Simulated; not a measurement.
# La2NiO4, PBE with spin-orbit coupling: a self-consistent calculation at fixed positions

Program: an electronic-structure code (development build), plane waves with its own PAW datasets. The cell is a known structure type with other elements put in, at an estimated volume. It was generated, and needn't be a real material.

## Input

Lengths are in Å, energies in eV and positions fractional. Keys for the starting density, mixing and convergence are left out.

```yaml
crystal:
  lattice:
    - [0.0, 3.80018347, 0.0]
    - [3.80018347, 0.0, 0.0]
    - [1.90009174, 1.90009174, -6.2589979]
  atoms:
    - { symbol: La, position: [0.1468, 0.1468, 0.7064] }
    - { symbol: La, position: [0.8532, 0.8532, 0.2936] }
    - { symbol: Ni, position: [0.5, 0.5, 0.0], spin: 2, spin_axis: [-0.52325, -0.10689, -0.84545] }
    - { symbol: O, position: [0.5, 0.0, 0.0] }
    - { symbol: O, position: [0.0, 0.5, 0.0] }
    - { symbol: O, position: [0.3389, 0.3389, 0.3222] }
    - { symbol: O, position: [0.6611, 0.6611, 0.6778] }
kpoints:
  mp_grid: { grid: [5, 5, 3], shift: [0.0, 0.0, 0.5] }
magnetization:
  noncollinear: true
  spin_orbit: true
scf:
  occupations: { method: fermi_dirac }
hamiltonian:
  pseudopotentials: { kind: paw_fr }
  xc: pbe
basis:
  ecutwfc: 420
```

## Result

- Free energy: -20627.8854 eV per cell, -2946.8408 eV per atom (its zero depends on the PAW datasets)
- Energy extrapolated to zero smearing: -20627.8645 eV per cell
- Valence electrons: 64
- k-points at the start of the run: 38
- Spin: spinor wavefunctions
- Total spin moment of the cell: about (-0.2, 0.0, -1.0) μB

Electrons near each atom are the smooth valence density's integral over a sphere (radii in Å: La 1.40, Ni 1.38, O 0.95). The spheres may overlap, only waves up to 11 Å⁻¹ are summed, and the values aren't ionic charges. The spin moments are the program's own, under a smooth weight round each atom that overlaps its neighbours', so an atom can show some of a neighbour's spin and they needn't add up to the total.

| Atom | Electrons | Spin moment (x, y, z), μB |
|---|---|---|
| La 1 | 8.25 | 0.00, 0.00, -0.01 |
| La 2 | 8.25 | 0.00, 0.00, -0.01 |
| Ni 3 | 18.72 | -0.15, -0.03, -0.76 |
| O 4 | 5.72 | -0.02, 0.00, -0.10 |
| O 5 | 5.72 | -0.02, 0.00, -0.10 |
| O 6 | 5.66 | -0.02, 0.00, -0.08 |
| O 7 | 5.66 | -0.02, 0.00, -0.08 |

Long-wave Fourier components of the smooth valence density, as its integral over the cell times exp(-iG·r), in electrons:

| h k l | d, Å | Re | Im |
|---|---|---|---|
| 0 0 1 | 6.259 | 18.5 | 0.00 |
| 0 1 1 | 3.636 | -13.4 | 0.00 |
| 1 0 1 | 3.636 | -13.4 | 0.00 |
| 0 1 0 | 3.636 | -13.4 | 0.00 |
| 1 0 0 | 3.636 | -13.4 | 0.00 |
| 0 0 2 | 3.130 | 9.92 | 0.00 |
| 0 1 2 | 2.810 | -11.2 | 0.00 |
| 1 0 2 | 2.810 | -11.2 | 0.00 |
| 0 1 -1 | 2.810 | -11.2 | 0.00 |
| 1 0 -1 | 2.810 | -11.2 | 0.00 |
| 1 1 1 | 2.687 | 19.4 | 0.00 |
| 1 -1 0 | 2.687 | 19.4 | 0.00 |
| 1 1 2 | 2.469 | -0.56 | 0.00 |
| 1 -1 1 | 2.469 | -0.56 | 0.00 |

This state isn't known to be the ground state.
